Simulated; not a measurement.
# Zr, r2SCAN: a self-consistent calculation at fixed positions

Program: an electronic-structure code (development build), plane waves with its own PAW datasets. The system is an isolated atom, molecule or cluster in a periodic box.

## Input

Lengths are in Å, energies in eV and positions fractional. Keys for the starting density, mixing and convergence are left out.

```yaml
crystal:
  lattice:
    - [8.506979, 0.0, 0.0]
    - [0.0, 10.124818, 0.0]
    - [0.0, 0.0, 9.552429]
  atoms:
    - { symbol: Zr, position: [0.487292, 0.22067, 0.98914] }
kpoints:
  mp_grid: { grid: [1, 1, 1], shift: [0.0, 0.0, 0.0] }
magnetization:
  spin_polarized: false
scf:
  occupations: { method: fermi_dirac, width: 0.0584 }
  lower_state_search: "off"
hamiltonian:
  pseudopotentials: { kind: paw }
  xc: r2scan
basis:
  ecutwfc: 500
```

## Result

- Free energy: -4187.6545 eV per cell, -4187.6545 eV per atom (its zero depends on the PAW datasets)
- Energy extrapolated to zero smearing: -4187.5613 eV per cell
- Valence electrons: 12
- k-points at the start of the run: 1
- Spin: not polarised

Electrons near each atom are the smooth valence density's integral over a sphere (radii in Å: Zr 1.40). The spheres may overlap, only waves up to 11 Å⁻¹ are summed, and the values aren't ionic charges.

| Atom | Electrons |
|---|---|
| Zr 1 | 9.65 |

Long-wave Fourier components of the smooth valence density, as its integral over the cell times exp(-iG·r), in electrons:

| h k l | d, Å | Re | Im |
|---|---|---|---|
| 0 1 0 | 10.125 | 2.01 | -10.8 |
| 0 0 1 | 9.552 | 10.8 | 0.74 |
| 1 0 0 | 8.507 | -10.5 | -0.84 |
| 0 1 1 | 6.948 | 2.51 | -9.73 |
| 0 1 -1 | 6.948 | 1.16 | -9.99 |
| 1 1 0 | 6.513 | -2.55 | 9.44 |
| 1 -1 0 | 6.513 | -1.02 | -9.73 |
| 1 0 1 | 6.353 | -9.59 | -1.43 |
| 1 0 -1 | 6.353 | -9.69 | -0.11 |
| 1 1 1 | 5.381 | -2.94 | 8.53 |
| 1 1 -1 | 5.381 | -1.76 | 8.85 |
| 1 -1 1 | 5.381 | -0.33 | -9.02 |
| 1 -1 -1 | 5.381 | -1.55 | -8.89 |
| 0 2 0 | 5.062 | -8.24 | -3.18 |

This state isn't known to be the ground state.
